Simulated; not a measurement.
# Ru2Cr4, HSE06: a self-consistent calculation at fixed positions

Program: an electronic-structure code (development build), plane waves with its own PAW datasets. The cell is a known structure type with other elements put in, then strained and with its atoms displaced. It was generated, and needn't be a real material.

## Input

Lengths are in Å, energies in eV and positions fractional. Keys for the starting density, mixing and convergence are left out.

```yaml
crystal:
  lattice:
    - [0.015252, 4.231782, 4.224873]
    - [4.208118, 0.013977, 4.226148]
    - [4.228239, 4.253177, -0.006144]
  atoms:
    - { symbol: Ru, position: [0.011163, 0.983825, 0.996992], spin: 2.0 }
    - { symbol: Ru, position: [0.224727, 0.248362, 0.265966], spin: 2.0 }
    - { symbol: Cr, position: [0.635611, 0.600117, 0.636035], spin: 3.0 }
    - { symbol: Cr, position: [0.13107, 0.61427, 0.627636], spin: 3.0 }
    - { symbol: Cr, position: [0.64406, 0.638324, 0.109409], spin: 3.0 }
    - { symbol: Cr, position: [0.629106, 0.109898, 0.622672], spin: 3.0 }
kpoints:
  mp_grid: { grid: [2, 2, 2], shift: [0, 0, 0] }
magnetization:
  spin_polarized: true
scf:
  occupations: { method: fermi_dirac }
hamiltonian:
  pseudopotentials: { kind: paw }
  xc: hse06
basis:
  ecutwfc: 420
```

## Result

The hybrid ran on the mesh above. Its free energy and density were then corrected to a 4×4×4 mesh, by adding the change that a PBE run showed between the two meshes.

- Free energy: -25259.4128 eV per cell, -4209.9021 eV per atom (its zero depends on the PAW datasets)
- Valence electrons: 88
- k-points at the start of the run: 8
- Spin: collinear
- Total spin moment of the cell: about -0.1 μB

Electrons near each atom are the smooth valence density's integral over a sphere (radii in Å: Ru 1.40, Cr 1.40). The spheres may overlap, only waves up to 11 Å⁻¹ are summed, and the values aren't ionic charges. The spin moments are the program's own, from other spheres that don't overlap.

| Atom | Electrons | Spin moment, μB |
|---|---|---|
| Ru 1 | 14.40 | -2.66 |
| Ru 2 | 14.40 | 2.67 |
| Cr 3 | 12.83 | 4.17 |
| Cr 4 | 12.84 | -4.11 |
| Cr 5 | 12.83 | 4.10 |
| Cr 6 | 12.84 | -4.09 |

Long-wave Fourier components of the smooth valence density, as its integral over the cell times exp(-iG·r), in electrons:

| h k l | d, Å | Re | Im |
|---|---|---|---|
| 0 0 1 | 4.897 | -3.60 | 5.48 |
| 1 1 1 | 4.887 | -4.77 | -2.77 |
| 0 1 0 | 4.866 | -3.91 | 4.54 |
| 1 0 0 | 4.864 | -0.17 | 4.33 |
| 1 0 1 | 4.235 | -0.80 | -1.27 |
| 1 1 0 | 4.229 | -2.22 | -1.43 |
| 0 1 1 | 4.210 | 0.10 | 2.56 |
| 1 1 2 | 2.999 | 19.1 | 1.74 |
| 0 1 -1 | 2.995 | 19.1 | 5.71 |
| 2 1 1 | 2.990 | 18.7 | 1.09 |
| 1 0 -1 | 2.985 | 19.0 | 3.48 |
| 1 2 1 | 2.982 | 19.1 | -2.10 |
| 1 -1 0 | 2.974 | 18.6 | -0.50 |
| 1 0 2 | 2.560 | 20.6 | 19.3 |

This state isn't known to be the ground state.
